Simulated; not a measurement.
# Al4K4O8, r2SCAN: a self-consistent calculation at fixed positions

Program: an electronic-structure code (development build), plane waves with its own PAW datasets. The cell is a slab in vacuum. It was generated, and needn't be a real material.

## Input

Lengths are in Å, energies in eV and positions fractional. Keys for the starting density, mixing and convergence are left out.

```yaml
crystal:
  lattice:
    - [5.627594, 0.0, 0.0]
    - [-0.041519, 8.050929, 0.0]
    - [0.0, 0.0, 12.848681]
  atoms:
    - { symbol: Al, position: [0.894929, 0.765005, 0.153007] }
    - { symbol: Al, position: [0.395198, 0.276488, 0.381175] }
    - { symbol: Al, position: [0.387532, 0.500383, 0.175268] }
    - { symbol: Al, position: [0.889851, 0.015262, 0.365922] }
    - { symbol: K, position: [0.385944, 0.998523, 0.155549] }
    - { symbol: K, position: [0.867011, 0.495439, 0.377729] }
    - { symbol: K, position: [0.882045, 0.245074, 0.174593] }
    - { symbol: K, position: [0.37141, 0.775265, 0.379747] }
    - { symbol: O, position: [0.620472, 0.636857, 0.157818] }
    - { symbol: O, position: [0.117741, 0.119036, 0.372531] }
    - { symbol: O, position: [0.390738, 0.406726, 0.054057] }
    - { symbol: O, position: [0.865565, 0.870015, 0.271438] }
    - { symbol: O, position: [0.871477, 0.869806, 0.050388] }
    - { symbol: O, position: [0.359738, 0.379062, 0.270219] }
    - { symbol: O, position: [0.119957, 0.637684, 0.160934] }
    - { symbol: O, position: [0.64418, 0.137671, 0.379729] }
kpoints:
  mp_grid: { grid: [3, 3, 1], shift: [0.5, 0.5, 0.0] }
magnetization:
  spin_polarized: false
scf:
  occupations: { method: fermi_dirac }
  lower_state_search: "off"
hamiltonian:
  pseudopotentials: { kind: paw }
  xc: r2scan
basis:
  ecutwfc: 500
```

## Result

- Free energy: -12887.6133 eV per cell, -805.4758 eV per atom (its zero depends on the PAW datasets)
- Energy extrapolated to zero smearing: -12887.4324 eV per cell
- Valence electrons: 96
- k-points at the start of the run: 5
- Spin: not polarised

Electrons near each atom are the smooth valence density's integral over a sphere (radii in Å: Al 1.40, K 1.40, O 0.95). The spheres may overlap, only waves up to 11 Å⁻¹ are summed, and the values aren't ionic charges.

| Atom | Electrons |
|---|---|
| Al 1 | 5.48 |
| Al 2 | 3.43 |
| Al 3 | 5.17 |
| Al 4 | 5.10 |
| K 5 | 7.79 |
| K 6 | 7.81 |
| K 7 | 7.80 |
| K 8 | 7.80 |
| O 9 | 5.75 |
| O 10 | 5.86 |
| O 11 | 5.52 |
| O 12 | 5.84 |
| O 13 | 5.67 |
| O 14 | 5.96 |
| O 15 | 5.81 |
| O 16 | 5.82 |

Long-wave Fourier components of the smooth valence density, as its integral over the cell times exp(-iG·r), in electrons:

| h k l | d, Å | Re | Im |
|---|---|---|---|
| 0 0 1 | 12.849 | 3.58 | -68.9 |
| 0 1 0 | 8.051 | 0.49 | 1.30 |
| 0 1 1 | 6.822 | -2.90 | 5.80 |
| 0 1 -1 | 6.822 | -4.15 | 6.40 |
| 0 0 2 | 6.424 | -15.1 | -0.44 |
| 1 0 0 | 5.628 | 0.07 | 1.21 |
| 1 0 1 | 5.155 | -0.18 | -0.96 |
| 1 0 -1 | 5.155 | -1.62 | 0.58 |
| 0 1 2 | 5.022 | 7.66 | 5.52 |
| 0 1 -2 | 5.022 | -6.63 | -4.44 |
| 1 -1 0 | 4.624 | 6.53 | 1.24 |
| 1 1 0 | 4.601 | 2.24 | 6.23 |
| 1 -1 1 | 4.351 | 12.6 | -1.87 |
| 1 -1 -1 | 4.351 | 9.95 | 3.02 |

This state isn't known to be the ground state.
